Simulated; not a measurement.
# P2Ni2FeSrVO3, a composed functional: a self-consistent calculation at fixed positions

Program: an electronic-structure code (development build), plane waves with its own PAW datasets. The cell is a stack of two films. It was generated, and needn't be a real material.

## Input

Lengths are in Å, energies in eV and positions fractional. Keys for the starting density, mixing and convergence are left out.

```yaml
crystal:
  lattice:
    - [3.756298, 0.004613, 0.027843]
    - [0.004613, 3.796028, 0.039043]
    - [0.069451, 0.097389, 9.451882]
  atoms:
    - { symbol: P, position: [0.487434, 0.04751, 0.307047] }
    - { symbol: P, position: [0.493651, 0.037893, 0.05396] }
    - { symbol: Ni, position: [0.988969, 0.044259, 0.419277] }
    - { symbol: Ni, position: [0.483178, 0.537244, 0.412753] }
    - { symbol: Fe, position: [0.983302, 0.547657, 0.18331] }
    - { symbol: Sr, position: [0.031852, 0.785783, 0.856285] }
    - { symbol: V, position: [0.521692, 0.286391, 0.636] }
    - { symbol: O, position: [0.536683, 0.796068, 0.633251] }
    - { symbol: O, position: [0.532848, 0.284741, 0.857683] }
    - { symbol: O, position: [0.027153, 0.288312, 0.635065] }
kpoints:
  mp_grid: { grid: [5, 5, 2], shift: [0.0, 0.0, 0.5] }
magnetization:
  spin_polarized: false
scf:
  occupations: { method: gaussian, width: 0.2846 }
  lower_state_search: "off"
hamiltonian:
  pseudopotentials: { kind: paw }
  xc: { exchange: r2scan, correlation: pbe }
basis:
  ecutwfc: 500
```

## Result

- Free energy: -25871.2737 eV per cell, -2587.1274 eV per atom (its zero depends on the PAW datasets)
- Energy extrapolated to zero smearing: -25871.1327 eV per cell
- Valence electrons: 103
- k-points at the start of the run: 25
- Spin: not polarised

Electrons near each atom are the smooth valence density's integral over a sphere (radii in Å: P 1.39, Ni 1.38, Fe 1.40, Sr 1.40, V 1.40, O 0.95). The spheres may overlap, only waves up to 11 Å⁻¹ are summed, and the values aren't ionic charges.

| Atom | Electrons |
|---|---|
| P 1 | 5.32 |
| P 2 | 4.47 |
| Ni 3 | 17.90 |
| Ni 4 | 18.10 |
| Fe 5 | 15.03 |
| Sr 6 | 8.11 |
| V 7 | 13.31 |
| O 8 | 5.74 |
| O 9 | 5.67 |
| O 10 | 5.76 |

Long-wave Fourier components of the smooth valence density, as its integral over the cell times exp(-iG·r), in electrons:

| h k l | d, Å | Re | Im |
|---|---|---|---|
| 0 0 1 | 9.450 | -27.7 | -7.68 |
| 0 0 2 | 4.725 | 1.09 | 8.57 |
| 0 1 0 | 3.795 | -9.05 | -6.69 |
| 1 0 0 | 3.756 | -0.89 | 1.93 |
| 0 1 1 | 3.547 | 6.33 | 15.3 |
| 1 0 1 | 3.508 | 9.11 | -14.1 |
| 0 1 -1 | 3.497 | -10.8 | 0.75 |
| 1 0 -1 | 3.473 | 9.83 | 13.8 |
| 0 0 3 | 3.150 | -1.79 | -11.1 |
| 0 1 2 | 2.989 | 3.36 | 7.52 |
| 1 0 2 | 2.962 | -3.00 | -2.02 |
| 0 1 -2 | 2.930 | 13.1 | -10.5 |
| 1 0 -2 | 2.919 | -8.35 | -0.07 |
| 1 1 0 | 2.673 | 14.7 | 5.31 |

This state isn't known to be the ground state.
